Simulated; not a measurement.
# SbFe2Na3O6, PBE: a self-consistent calculation at fixed positions

Program: an electronic-structure code (development build), plane waves with its own PAW datasets. The cell is strained, with displaced atoms. It was generated, and needn't be a real material.

## Input

Lengths are in Å, energies in eV and positions fractional. Keys for the starting density, mixing and convergence are left out.

```yaml
crystal:
  lattice:
    - [2.706673, 4.652192, -0.041969]
    - [2.592098, -4.585985, 0.015054]
    - [1.798798, 0.055372, -5.381861]
  atoms:
    - { symbol: Sb, position: [0.956511, 0.97062, 0.978378] }
    - { symbol: Fe, position: [0.674398, 0.305483, 0.017341] }
    - { symbol: Fe, position: [0.337176, 0.711067, 0.025002] }
    - { symbol: Na, position: [0.497148, 0.500275, 0.495918] }
    - { symbol: Na, position: [0.805535, 0.149733, 0.525422] }
    - { symbol: Na, position: [0.20805, 0.855057, 0.505073] }
    - { symbol: O, position: [0.606714, 0.907452, 0.213676] }
    - { symbol: O, position: [0.061862, 0.384085, 0.768849] }
    - { symbol: O, position: [0.373367, 0.076971, 0.758241] }
    - { symbol: O, position: [0.909048, 0.628608, 0.217785] }
    - { symbol: O, position: [0.724086, 0.724887, 0.796694] }
    - { symbol: O, position: [0.253042, 0.214731, 0.185707] }
kpoints:
  mp_grid: { grid: [4, 4, 4], shift: [0.5, 0.0, 0.5] }
magnetization:
  spin_polarized: false
scf:
  occupations: { method: fermi_dirac }
  lower_state_search: "off"
hamiltonian:
  pseudopotentials: { kind: paw }
  xc: pbe
basis:
  ecutwfc: 420
```

## Result

- Free energy: -23306.6723 eV per cell, -1942.2227 eV per atom (its zero depends on the PAW datasets)
- Energy extrapolated to zero smearing: -23306.5756 eV per cell
- Valence electrons: 110
- k-points at the start of the run: 32
- Spin: not polarised

Electrons near each atom are the smooth valence density's integral over a sphere (radii in Å: Sb 1.40, Fe 1.40, Na 1.40, O 0.95). The spheres may overlap, only waves up to 11 Å⁻¹ are summed, and the values aren't ionic charges.

| Atom | Electrons |
|---|---|
| Sb 1 | 14.03 |
| Fe 2 | 15.73 |
| Fe 3 | 15.69 |
| Na 4 | 8.67 |
| Na 5 | 8.57 |
| Na 6 | 8.71 |
| O 7 | 5.79 |
| O 8 | 5.67 |
| O 9 | 5.68 |
| O 10 | 5.70 |
| O 11 | 5.74 |
| O 12 | 5.61 |

Long-wave Fourier components of the smooth valence density, as its integral over the cell times exp(-iG·r), in electrons:

| h k l | d, Å | Re | Im |
|---|---|---|---|
| 0 0 1 | 5.372 | 23.4 | -0.33 |
| 1 -1 0 | 4.618 | -4.69 | -0.71 |
| 1 0 0 | 4.445 | -4.89 | 3.34 |
| 0 1 0 | 4.372 | 6.45 | 3.02 |
| 1 0 1 | 4.052 | 0.63 | 7.93 |
| 0 1 1 | 3.966 | 5.44 | 4.23 |
| 1 -1 1 | 3.523 | -5.23 | 1.98 |
| 1 -1 -1 | 3.481 | -2.26 | -1.59 |
| 1 0 -1 | 3.020 | -0.07 | 0.15 |
| 0 1 -1 | 3.010 | -2.58 | 0.79 |
| 0 0 2 | 2.686 | 24.8 | -8.33 |
| 1 0 2 | 2.668 | -8.21 | 5.74 |
| 2 -1 0 | 2.647 | 5.70 | 3.09 |
| 0 1 2 | 2.634 | -1.40 | 0.99 |

This state isn't known to be the ground state.
